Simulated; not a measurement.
# P3Ag3Ca3, PBE: a self-consistent calculation at fixed positions

Program: an electronic-structure code (development build), plane waves with its own PAW datasets. The cell is a slab in vacuum. It was generated, and needn't be a real material.

## Input

Lengths are in Å, energies in eV and positions fractional. Keys for the starting density, mixing and convergence are left out.

```yaml
crystal:
  lattice:
    - [6.757053, 0.0, 0.0]
    - [0.165112, -4.195894, 0.0]
    - [0.0, 0.0, 14.922092]
  atoms:
    - { symbol: P, position: [0.076648, 0.033427, 0.218252] }
    - { symbol: P, position: [0.574504, 0.047044, 0.082334] }
    - { symbol: Ag, position: [0.829285, 0.005662, 0.360213] }
    - { symbol: Ag, position: [0.444721, 0.013143, 0.25031] }
    - { symbol: Ag, position: [0.946596, 0.026166, 0.050608] }
    - { symbol: Ca, position: [0.184315, 0.527378, 0.364096] }
    - { symbol: Ca, position: [0.246995, 0.552408, 0.120957] }
    - { symbol: Ca, position: [0.796262, 0.49576, 0.190588] }
    - { symbol: P, position: [0.608179, 0.570922, 0.359268] }
kpoints:
  mp_grid: { grid: [3, 4, 1], shift: [0.0, 0.0, 0.0] }
magnetization:
  spin_polarized: false
scf:
  occupations: { method: fermi_dirac }
  lower_state_search: "off"
hamiltonian:
  pseudopotentials: { kind: paw }
  xc: pbe
basis:
  ecutwfc: 420
```

## Result

- Free energy: -30491.7132 eV per cell, -3387.9681 eV per atom (its zero depends on the PAW datasets)
- Energy extrapolated to zero smearing: -30491.6666 eV per cell
- Valence electrons: 102
- k-points at the start of the run: 7
- Spin: not polarised

Electrons near each atom are the smooth valence density's integral over a sphere (radii in Å: P 1.39, Ag 1.40, Ca 1.40). The spheres may overlap, only waves up to 11 Å⁻¹ are summed, and the values aren't ionic charges.

| Atom | Electrons |
|---|---|
| P 1 | 4.61 |
| P 2 | 4.30 |
| Ag 3 | 18.10 |
| Ag 4 | 18.12 |
| Ag 5 | 18.03 |
| Ca 6 | 8.39 |
| Ca 7 | 8.51 |
| Ca 8 | 8.58 |
| P 9 | 4.42 |

Long-wave Fourier components of the smooth valence density, as its integral over the cell times exp(-iG·r), in electrons:

| h k l | d, Å | Re | Im |
|---|---|---|---|
| 0 0 1 | 14.922 | 12.1 | -72.6 |
| 0 0 2 | 7.461 | -16.7 | -0.30 |
| 1 0 0 | 6.752 | 10.8 | 9.75 |
| 1 0 1 | 6.151 | 13.0 | -2.23 |
| 1 0 -1 | 6.151 | 3.95 | -3.46 |
| 1 0 2 | 5.006 | 11.8 | 3.07 |
| 1 0 -2 | 5.006 | 27.8 | 5.83 |
| 0 0 3 | 4.974 | 19.2 | -13.7 |
| 0 1 0 | 4.196 | 27.9 | -1.18 |
| 0 1 1 | 4.039 | 6.18 | -20.0 |
| 0 1 -1 | 4.039 | 6.54 | 14.2 |
| 1 0 3 | 4.005 | 18.5 | -14.0 |
| 1 0 -3 | 4.005 | 4.03 | 33.6 |
| 0 0 4 | 3.731 | -9.09 | -16.5 |

This state isn't known to be the ground state.
